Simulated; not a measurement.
# Ba2H2Hf2Ga2O8P2Ti2, PBE: a self-consistent calculation at fixed positions

Program: an electronic-structure code (development build), plane waves with its own PAW datasets. The cell is a stack of two films. It was generated, and needn't be a real material.

## Input

Lengths are in Å, energies in eV and positions fractional. Keys for the starting density, mixing and convergence are left out.

```yaml
crystal:
  lattice:
    - [5.914011, 0.044186, 0.029193]
    - [-0.03448, -4.597032, 0.037727]
    - [0.060781, -0.10066, 12.404334]
  atoms:
    - { symbol: Ba, position: [0.633048, 0.491031, 0.05254] }
    - { symbol: Ba, position: [0.646276, 0.021197, 0.31855] }
    - { symbol: H, position: [0.546272, 0.463586, 0.23245] }
    - { symbol: H, position: [0.528404, 0.006214, 0.496735] }
    - { symbol: Hf, position: [0.096903, 0.997266, 0.132956] }
    - { symbol: Hf, position: [0.092385, 0.484733, 0.420084] }
    - { symbol: Ga, position: [0.180564, 0.485098, 0.210405] }
    - { symbol: Ga, position: [0.153585, 0.991668, 0.505823] }
    - { symbol: O, position: [0.301985, 0.789925, 0.892399] }
    - { symbol: O, position: [0.831232, 0.390059, 0.73818] }
    - { symbol: O, position: [0.838131, 0.715784, 0.905514] }
    - { symbol: O, position: [0.289621, 0.508513, 0.697155] }
    - { symbol: P, position: [0.295517, 0.816173, 0.754406] }
    - { symbol: P, position: [0.816214, 0.377658, 0.870007] }
    - { symbol: Ti, position: [0.575345, 0.292334, 0.59662] }
    - { symbol: Ti, position: [0.081203, 0.254857, 0.616362] }
    - { symbol: O, position: [0.525217, 0.979695, 0.695531] }
    - { symbol: O, position: [0.027372, 0.231975, 0.911908] }
    - { symbol: O, position: [0.629643, 0.253788, 0.912123] }
    - { symbol: O, position: [0.120741, 0.982342, 0.713518] }
kpoints:
  mp_grid: { grid: [3, 4, 2], shift: [0.5, 0.0, 0.0] }
magnetization:
  spin_polarized: false
scf:
  occupations: { method: fermi_dirac }
  lower_state_search: "off"
hamiltonian:
  pseudopotentials: { kind: paw }
  xc: pbe
basis:
  ecutwfc: 420
```

## Result

- Free energy: -61979.9041 eV per cell, -3098.9952 eV per atom (its zero depends on the PAW datasets)
- Energy extrapolated to zero smearing: -61979.6982 eV per cell
- Valence electrons: 182
- k-points at the start of the run: 14
- Spin: not polarised

Electrons near each atom are the smooth valence density's integral over a sphere (radii in Å: Ba 1.40, H 0.66, Hf 1.40, Ga 1.40, O 0.95, P 1.39, Ti 1.40). The spheres may overlap, only waves up to 11 Å⁻¹ are summed, and the values aren't ionic charges.

| Atom | Electrons |
|---|---|
| Ba 1 | 7.73 |
| Ba 2 | 7.43 |
| H 3 | 0.64 |
| H 4 | 0.67 |
| Hf 5 | 23.82 |
| Hf 6 | 24.06 |
| Ga 7 | 12.34 |
| Ga 8 | 13.05 |
| O 9 | 5.58 |
| O 10 | 5.77 |
| O 11 | 5.74 |
| O 12 | 5.86 |
| P 13 | 8.85 |
| P 14 | 10.42 |
| Ti 15 | 10.89 |
| Ti 16 | 12.36 |
| O 17 | 5.75 |
| O 18 | 5.81 |
| O 19 | 6.22 |
| O 20 | 6.17 |

Long-wave Fourier components of the smooth valence density, as its integral over the cell times exp(-iG·r), in electrons:

| h k l | d, Å | Re | Im |
|---|---|---|---|
| 0 0 1 | 12.403 | -11.5 | 3.42 |
| 0 0 2 | 6.201 | 2.38 | -14.1 |
| 1 0 0 | 5.913 | 41.6 | -35.7 |
| 1 0 1 | 5.359 | -20.6 | -0.71 |
| 1 0 -1 | 5.317 | 8.57 | 36.3 |
| 0 1 0 | 4.596 | -1.96 | -23.5 |
| 0 1 1 | 4.333 | 18.8 | 15.7 |
| 1 0 2 | 4.301 | -8.38 | 2.60 |
| 0 1 -1 | 4.287 | 1.73 | 10.5 |
| 1 0 -2 | 4.258 | 24.6 | 2.41 |
| 0 0 3 | 4.134 | -14.9 | -4.91 |
| 0 1 2 | 3.722 | -13.6 | -30.1 |
| 0 1 -2 | 3.664 | 11.8 | 20.2 |
| 1 -1 0 | 3.656 | -8.80 | -1.81 |

This state isn't known to be the ground state.
